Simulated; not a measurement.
# Mn2C2O6, PBE: a self-consistent calculation at fixed positions

Program: an electronic-structure code (development build), plane waves with its own PAW datasets. The cell is strained, with displaced atoms. It was generated, and needn't be a real material.

## Input

Lengths are in Å, energies in eV and positions fractional. Keys for the starting density, mixing and convergence are left out.

```yaml
crystal:
  lattice:
    - [4.701648, -0.04586, -0.130657]
    - [-2.39054, 4.292015, 0.11376]
    - [-2.50687, 1.507082, 5.243796]
  atoms:
    - { symbol: Mn, position: [0.01788, 0.016779, 0.000767] }
    - { symbol: Mn, position: [0.499998, 0.493847, 0.499635] }
    - { symbol: C, position: [0.243808, 0.739472, 0.748322] }
    - { symbol: C, position: [0.744452, 0.254009, 0.251683] }
    - { symbol: O, position: [0.522426, 0.73245, 0.759582] }
    - { symbol: O, position: [0.234251, 0.007779, 0.741073] }
    - { symbol: O, position: [0.973782, 0.484112, 0.744748] }
    - { symbol: O, position: [0.476439, 0.256566, 0.252517] }
    - { symbol: O, position: [0.757768, 0.974643, 0.259487] }
    - { symbol: O, position: [0.008627, 0.535238, 0.243007] }
kpoints:
  mp_grid: { grid: [5, 5, 4], shift: [0.5, 0.5, 0.5] }
magnetization:
  spin_polarized: false
scf:
  occupations: { method: cold, width: 0.0249 }
  lower_state_search: "off"
hamiltonian:
  pseudopotentials: { kind: paw }
  xc: pbe
basis:
  ecutwfc: 420
```

## Result

- Free energy: -11697.8050 eV per cell, -1169.7805 eV per atom (its zero depends on the PAW datasets)
- Energy extrapolated to zero smearing: -11697.8045 eV per cell
- Valence electrons: 74
- k-points at the start of the run: 50
- Spin: not polarised

Electrons near each atom are the smooth valence density's integral over a sphere (radii in Å: Mn 1.40, C 1.06, O 0.95). The spheres may overlap, only waves up to 11 Å⁻¹ are summed, and the values aren't ionic charges.

| Atom | Electrons |
|---|---|
| Mn 1 | 14.18 |
| Mn 2 | 14.21 |
| C 3 | 5.84 |
| C 4 | 5.54 |
| O 5 | 5.90 |
| O 6 | 5.87 |
| O 7 | 5.97 |
| O 8 | 5.96 |
| O 9 | 5.78 |
| O 10 | 5.88 |

Long-wave Fourier components of the smooth valence density, as its integral over the cell times exp(-iG·r), in electrons:

| h k l | d, Å | Re | Im |
|---|---|---|---|
| 0 0 1 | 5.155 | -0.39 | -0.08 |
| 0 1 0 | 4.090 | -0.96 | -0.56 |
| 1 -1 -1 | 4.066 | 0.61 | 0.86 |
| 1 0 0 | 3.912 | 0.70 | -0.78 |
| 0 1 1 | 3.772 | 10.2 | -0.87 |
| 1 0 -1 | 3.667 | 10.5 | -1.61 |
| 1 -1 0 | 3.567 | 12.1 | -1.83 |
| 1 -1 -2 | 2.916 | 30.8 | -0.06 |
| 0 1 -1 | 2.834 | 29.3 | 0.10 |
| 1 0 1 | 2.757 | 29.1 | -0.84 |
| 0 0 2 | 2.578 | -8.20 | -0.04 |
| 0 1 2 | 2.532 | 0.36 | -1.76 |
| 1 0 -2 | 2.511 | 0.33 | -0.08 |
| 1 -2 -1 | 2.453 | 10.1 | 0.67 |

This state isn't known to be the ground state.
